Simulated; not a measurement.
# Sr2ReO6Mg, LDA: a self-consistent calculation at fixed positions

Program: an electronic-structure code (development build), plane waves with its own PAW datasets. The cell is a known structure type with other elements put in, then strained and with its atoms displaced. It was generated, and needn't be a real material.

## Input

Lengths are in Å, energies in eV and positions fractional. Keys for the starting density, mixing and convergence are left out.

```yaml
crystal:
  lattice:
    - [0.001996, 3.909098, 3.903327]
    - [3.910356, 0.002682, 3.902642]
    - [3.905191, 3.903247, 0.007848]
  atoms:
    - { symbol: Sr, position: [0.266065, 0.265323, 0.233888] }
    - { symbol: Sr, position: [0.752136, 0.753883, 0.751696] }
    - { symbol: Re, position: [0.996655, 0.017638, 0.978465] }
    - { symbol: O, position: [0.776517, 0.241173, 0.233891] }
    - { symbol: O, position: [0.252848, 0.747027, 0.228379] }
    - { symbol: O, position: [0.245162, 0.754761, 0.748072] }
    - { symbol: O, position: [0.772522, 0.222796, 0.756725] }
    - { symbol: O, position: [0.255737, 0.249327, 0.747821] }
    - { symbol: O, position: [0.764119, 0.756479, 0.23723] }
    - { symbol: Mg, position: [0.489483, 0.516109, 0.503743] }
kpoints:
  mp_grid: { grid: [4, 4, 4], shift: [0.5, 0.5, 0.0] }
magnetization:
  spin_polarized: false
scf:
  occupations: { method: fermi_dirac, width: 0.027 }
  lower_state_search: "off"
hamiltonian:
  pseudopotentials: { kind: paw }
  xc: lda
basis:
  ecutwfc: 420
```

## Result

- Free energy: -22739.9141 eV per cell, -2273.9914 eV per atom (its zero depends on the PAW datasets)
- Energy extrapolated to zero smearing: -22739.9095 eV per cell
- Valence electrons: 81
- k-points at the start of the run: 32
- Spin: not polarised

Electrons near each atom are the smooth valence density's integral over a sphere (radii in Å: Sr 1.40, Re 1.40, O 0.95, Mg 1.40). The spheres may overlap, only waves up to 11 Å⁻¹ are summed, and the values aren't ionic charges.

| Atom | Electrons |
|---|---|
| Sr 1 | 8.07 |
| Sr 2 | 8.06 |
| Re 3 | 15.17 |
| O 4 | 5.73 |
| O 5 | 5.71 |
| O 6 | 5.76 |
| O 7 | 5.85 |
| O 8 | 5.74 |
| O 9 | 5.73 |
| Mg 10 | 10.23 |

Long-wave Fourier components of the smooth valence density, as its integral over the cell times exp(-iG·r), in electrons:

| h k l | d, Å | Re | Im |
|---|---|---|---|
| 1 1 1 | 4.512 | 3.81 | 0.93 |
| 1 0 0 | 4.509 | 4.06 | -0.54 |
| 0 1 0 | 4.508 | 3.64 | -0.13 |
| 0 0 1 | 4.500 | 5.08 | 1.69 |
| 0 1 1 | 3.907 | 16.0 | 0.48 |
| 1 0 1 | 3.905 | 16.1 | 2.11 |
| 1 1 0 | 3.899 | 16.1 | 0.67 |
| 1 -1 0 | 2.763 | 14.2 | 3.95 |
| 1 2 1 | 2.762 | 13.7 | -1.04 |
| 2 1 1 | 2.762 | 14.0 | -0.12 |
| 1 1 2 | 2.761 | 14.1 | -0.77 |
| 1 0 -1 | 2.757 | 13.9 | -0.15 |
| 0 1 -1 | 2.756 | 13.8 | -3.43 |
| 0 2 1 | 2.357 | -0.55 | 0.89 |

This state isn't known to be the ground state.
